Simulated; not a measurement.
# Cl5Ti2, r2SCAN: a self-consistent calculation at fixed positions

Program: an electronic-structure code (development build), plane waves with its own PAW datasets. The cell is a crystal's, with a point defect. It was generated, and needn't be a real material.

## Input

Lengths are in Å, energies in eV and positions fractional. Keys for the starting density, mixing and convergence are left out.

```yaml
crystal:
  lattice:
    - [6.289756, 0.027557, 0.00971]
    - [-3.121013, 5.433266, 0.019559]
    - [0.009013, 0.026167, 5.765375]
  atoms:
    - { symbol: Cl, position: [0.320049, 0.019884, 0.253376] }
    - { symbol: Cl, position: [0.279562, 0.313445, 0.750544] }
    - { symbol: Cl, position: [0.027476, 0.329213, 0.268414] }
    - { symbol: Cl, position: [0.708293, 0.991001, 0.765756] }
    - { symbol: Cl, position: [0.679207, 0.678006, 0.245722] }
    - { symbol: Ti, position: [0.022281, 0.979886, 0.992467] }
    - { symbol: Ti, position: [0.02439, 0.031858, 0.479433] }
kpoints:
  mp_grid: { grid: [4, 4, 3], shift: [0.0, 0.0, 0.5] }
magnetization:
  spin_polarized: false
scf:
  occupations: { method: fermi_dirac }
  lower_state_search: "off"
hamiltonian:
  pseudopotentials: { kind: paw }
  xc: r2scan
total_charge: 2
basis:
  ecutwfc: 500
```

## Result

- Free energy: -10443.8956 eV per cell, -1491.9851 eV per atom (its zero depends on the PAW datasets)
- Energy extrapolated to zero smearing: -10443.8544 eV per cell
- Valence electrons: 57
- k-points at the start of the run: 26
- Spin: not polarised

Electrons near each atom are the smooth valence density's integral over a sphere (radii in Å: Cl 1.28, Ti 1.40). The spheres may overlap, only waves up to 11 Å⁻¹ are summed, and the values aren't ionic charges.

| Atom | Electrons |
|---|---|
| Cl 1 | 6.19 |
| Cl 2 | 6.17 |
| Cl 3 | 6.11 |
| Cl 4 | 6.11 |
| Cl 5 | 6.06 |
| Ti 6 | 10.63 |
| Ti 7 | 10.87 |

Long-wave Fourier components of the smooth valence density, as its integral over the cell times exp(-iG·r), in electrons:

| h k l | d, Å | Re | Im |
|---|---|---|---|
| 0 0 1 | 5.765 | -0.02 | -6.67 |
| 1 0 0 | 5.468 | 17.4 | -3.75 |
| 0 1 0 | 5.447 | 23.0 | -6.35 |
| 1 -1 0 | 5.426 | 25.6 | 4.76 |
| 1 0 1 | 3.982 | -1.50 | -2.58 |
| 0 1 1 | 3.977 | 4.26 | 5.03 |
| 1 -1 -1 | 3.955 | 5.66 | -3.59 |
| 1 0 -1 | 3.953 | 0.23 | 4.28 |
| 1 -1 1 | 3.948 | -5.55 | -1.52 |
| 0 1 -1 | 3.942 | -2.77 | 1.68 |
| 1 1 0 | 3.157 | 3.58 | -6.36 |
| 2 -1 0 | 3.145 | 6.31 | 0.60 |
| 1 -2 0 | 3.133 | 7.06 | -3.65 |
| 0 0 2 | 2.883 | -2.76 | 3.75 |

This state isn't known to be the ground state.
